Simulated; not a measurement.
# Re2Se2, r2SCAN: a self-consistent calculation at fixed positions

Program: an electronic-structure code (development build), plane waves with its own PAW datasets. The cell is a known structure type with other elements put in, at an estimated volume. It was generated, and needn't be a real material.

## Input

Lengths are in Å, energies in eV and positions fractional. Keys for the starting density, mixing and convergence are left out.

```yaml
crystal:
  lattice:
    - [1.89506902, 3.2823546, 0.0]
    - [-1.89506902, 3.2823546, 0.0]
    - [0.0, 0.0, 5.89000294]
  atoms:
    - { symbol: Re, position: [0.0, 0.0, 0.0] }
    - { symbol: Re, position: [0.0, 0.0, 0.5] }
    - { symbol: Se, position: [0.33333, 0.33334, 0.25] }
    - { symbol: Se, position: [0.66666, 0.66667, 0.75] }
kpoints:
  mp_grid: { grid: [6, 6, 3], shift: [0.0, 0.0, 0.5] }
magnetization:
  spin_polarized: false
scf:
  occupations: { method: fermi_dirac }
  lower_state_search: "off"
hamiltonian:
  pseudopotentials: { kind: paw }
  xc: r2scan
basis:
  ecutwfc: 500
```

## Result

- Free energy: -32714.8048 eV per cell, -8178.7012 eV per atom (its zero depends on the PAW datasets)
- Energy extrapolated to zero smearing: -32714.7454 eV per cell
- Valence electrons: 62
- k-points at the start of the run: 14
- Spin: not polarised

Electrons near each atom are the smooth valence density's integral over a sphere (radii in Å: Re 1.40, Se 1.40). The spheres may overlap, only waves up to 11 Å⁻¹ are summed, and the values aren't ionic charges.

| Atom | Electrons |
|---|---|
| Re 1 | 13.59 |
| Re 2 | 13.59 |
| Se 3 | 15.37 |
| Se 4 | 15.37 |

Long-wave Fourier components of the smooth valence density, as its integral over the cell times exp(-iG·r), in electrons:

| h k l | d, Å | Re | Im |
|---|---|---|---|
| 0 1 0 | 3.282 | 6.55 | 0.00 |
| 1 0 0 | 3.282 | 6.55 | 0.00 |
| 1 1 0 | 3.282 | 6.55 | 0.00 |
| 0 0 2 | 2.945 | -5.17 | 0.00 |
| 1 1 1 | 2.867 | 18.2 | 0.00 |
| 1 1 -1 | 2.867 | -18.2 | 0.00 |
| 0 1 1 | 2.867 | -18.2 | 0.00 |
| 0 1 -1 | 2.867 | 18.2 | 0.00 |
| 1 0 1 | 2.867 | -18.2 | 0.00 |
| 1 0 -1 | 2.867 | 18.2 | 0.00 |
| 0 1 2 | 2.192 | 19.2 | 0.00 |
| 0 1 -2 | 2.192 | 19.2 | 0.00 |
| 1 0 2 | 2.192 | 19.2 | 0.00 |
| 1 0 -2 | 2.192 | 19.2 | 0.00 |

This state isn't known to be the ground state.
